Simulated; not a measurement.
# Ni2Cr4S8, PBEsol: a self-consistent calculation at fixed positions

Program: an electronic-structure code (development build), plane waves with its own PAW datasets. The cell is a known structure type with other elements put in, at an estimated volume. It was generated, and needn't be a real material.

## Input

Lengths are in Å, energies in eV and positions fractional. Keys for the starting density, mixing and convergence are left out.

```yaml
crystal:
  lattice:
    - [0.0, 4.82296008, 4.82296008]
    - [4.82296008, 0.0, 4.82296008]
    - [4.82296008, 4.82296008, 0.0]
  atoms:
    - { symbol: Ni, position: [0.0, 0.0, 0.0] }
    - { symbol: Ni, position: [0.25, 0.25, 0.25] }
    - { symbol: Cr, position: [0.625, 0.625, 0.625] }
    - { symbol: Cr, position: [0.125, 0.625, 0.625] }
    - { symbol: Cr, position: [0.625, 0.625, 0.125] }
    - { symbol: Cr, position: [0.625, 0.125, 0.625] }
    - { symbol: S, position: [0.385, 0.385, 0.385] }
    - { symbol: S, position: [0.405, 0.865, 0.865] }
    - { symbol: S, position: [0.385, 0.385, 0.845] }
    - { symbol: S, position: [0.865, 0.405, 0.865] }
    - { symbol: S, position: [0.845, 0.385, 0.385] }
    - { symbol: S, position: [0.865, 0.865, 0.865] }
    - { symbol: S, position: [0.385, 0.845, 0.385] }
    - { symbol: S, position: [0.865, 0.865, 0.405] }
kpoints:
  mp_grid: { grid: [3, 3, 3], shift: [0.0, 0.0, 0.0] }
magnetization:
  spin_polarized: false
scf:
  occupations: { method: fermi_dirac }
  lower_state_search: "off"
hamiltonian:
  pseudopotentials: { kind: paw }
  xc: pbesol
basis:
  ecutwfc: 420
```

## Result

- Free energy: -32092.7863 eV per cell, -2292.3419 eV per atom (its zero depends on the PAW datasets)
- Energy extrapolated to zero smearing: -32092.4619 eV per cell
- Valence electrons: 140
- k-points at the start of the run: 4
- Spin: not polarised

Electrons near each atom are the smooth valence density's integral over a sphere (radii in Å: Ni 1.38, Cr 1.40, S 1.32). The spheres may overlap, only waves up to 11 Å⁻¹ are summed, and the values aren't ionic charges.

| Atom | Electrons |
|---|---|
| Ni 1 | 17.78 |
| Ni 2 | 17.78 |
| Cr 3 | 13.82 |
| Cr 4 | 13.82 |
| Cr 5 | 13.82 |
| Cr 6 | 13.82 |
| S 7 | 5.50 |
| S 8 | 5.50 |
| S 9 | 5.50 |
| S 10 | 5.50 |
| S 11 | 5.50 |
| S 12 | 5.50 |
| S 13 | 5.50 |
| S 14 | 5.50 |

Long-wave Fourier components of the smooth valence density, as the integral over the cell of the density times exp(-iG·r), in electrons:

| h k l | d, Å | Re | Im |
|---|---|---|---|
| 0 0 1 | 5.569 | -3.35 | 3.35 |
| 0 1 0 | 5.569 | -3.35 | 3.35 |
| 1 0 0 | 5.569 | -3.35 | 3.35 |
| 1 1 1 | 5.569 | -3.35 | -3.35 |
| 1 2 1 | 3.410 | 29.0 | 0.00 |
| 2 1 1 | 3.410 | 29.0 | 0.00 |
| 0 1 -1 | 3.410 | 29.0 | 0.00 |
| 1 0 -1 | 3.410 | 29.0 | 0.00 |
| 1 1 2 | 3.410 | 29.0 | 0.00 |
| 1 -1 0 | 3.410 | 29.0 | 0.00 |
| 0 1 2 | 2.908 | 25.9 | 25.9 |
| 0 2 1 | 2.908 | 25.9 | 25.9 |
| 1 0 2 | 2.908 | 25.9 | 25.9 |
| 1 1 -1 | 2.908 | 25.9 | -25.9 |

This state isn't known to be the ground state. Spin polarisation was switched off, and a magnetic state may lie much lower.
